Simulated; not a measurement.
# Pt4As8, a composed functional: a self-consistent calculation at fixed positions

Program: an electronic-structure code (development build), plane waves with its own PAW datasets. The cell is strained, with displaced atoms. It was generated, and needn't be a real material.

## Input

Lengths are in Å, energies in eV and positions fractional. Keys for the starting density, mixing and convergence are left out.

```yaml
crystal:
  lattice:
    - [6.003628, 0.003235, 0.000464]
    - [0.003235, 6.003413, 0.002503]
    - [0.000464, 0.002503, 6.003315]
  atoms:
    - { symbol: Pt, position: [0.988505, 0.956286, 0.995918] }
    - { symbol: Pt, position: [0.525404, 0.965015, 0.56175] }
    - { symbol: Pt, position: [0.498349, 0.497721, 0.018296] }
    - { symbol: Pt, position: [0.019032, 0.507125, 0.504406] }
    - { symbol: As, position: [0.397789, 0.366791, 0.384635] }
    - { symbol: As, position: [0.132333, 0.625294, 0.881382] }
    - { symbol: As, position: [0.848839, 0.137166, 0.612562] }
    - { symbol: As, position: [0.59094, 0.891203, 0.14864] }
    - { symbol: As, position: [0.63378, 0.586085, 0.59795] }
    - { symbol: As, position: [0.900315, 0.399805, 0.131643] }
    - { symbol: As, position: [0.106967, 0.866532, 0.36112] }
    - { symbol: As, position: [0.387637, 0.11838, 0.907132] }
kpoints:
  mp_grid: { grid: [3, 3, 3], shift: [0.5, 0.5, 0.5] }
magnetization:
  spin_polarized: false
scf:
  occupations: { method: gaussian, width: 0.0643 }
  lower_state_search: "off"
hamiltonian:
  pseudopotentials: { kind: paw }
  xc: { exchange: rpw86, correlation: lyp }
basis:
  ecutwfc: 420
```

## Result

- Free energy: -89455.6671 eV per cell, -7454.6389 eV per atom (its zero depends on the PAW datasets)
- Energy extrapolated to zero smearing: -89455.6652 eV per cell
- Valence electrons: 192
- k-points at the start of the run: 14
- Spin: not polarised

Electrons near each atom are the smooth valence density's integral over a sphere (radii in Å: Pt 1.40, As 1.40). The spheres may overlap, only waves up to 11 Å⁻¹ are summed, and the values aren't ionic charges.

| Atom | Electrons |
|---|---|
| Pt 1 | 17.25 |
| Pt 2 | 17.37 |
| Pt 3 | 17.24 |
| Pt 4 | 17.38 |
| As 5 | 14.36 |
| As 6 | 14.56 |
| As 7 | 14.42 |
| As 8 | 14.30 |
| As 9 | 14.47 |
| As 10 | 14.23 |
| As 11 | 14.30 |
| As 12 | 14.40 |

Long-wave Fourier components of the smooth valence density, as its integral over the cell times exp(-iG·r), in electrons:

| h k l | d, Å | Re | Im |
|---|---|---|---|
| 1 0 0 | 6.004 | -2.85 | 2.61 |
| 0 1 0 | 6.003 | -3.72 | 5.93 |
| 0 0 1 | 6.003 | -0.57 | -1.82 |
| 1 1 0 | 4.247 | -0.52 | 9.35 |
| 0 1 1 | 4.247 | 5.85 | 5.89 |
| 1 0 1 | 4.245 | -1.87 | -10.7 |
| 1 0 -1 | 4.245 | 2.38 | -6.09 |
| 0 1 -1 | 4.243 | 2.70 | -1.62 |
| 1 -1 0 | 4.243 | -7.24 | -2.77 |
| 1 1 1 | 3.469 | 9.80 | 1.26 |
| 1 1 -1 | 3.466 | 13.7 | 3.58 |
| 1 -1 -1 | 3.466 | 15.6 | -0.60 |
| 1 -1 1 | 3.464 | 10.6 | -13.3 |
| 2 0 0 | 3.002 | 51.3 | -4.53 |

This state isn't known to be the ground state.
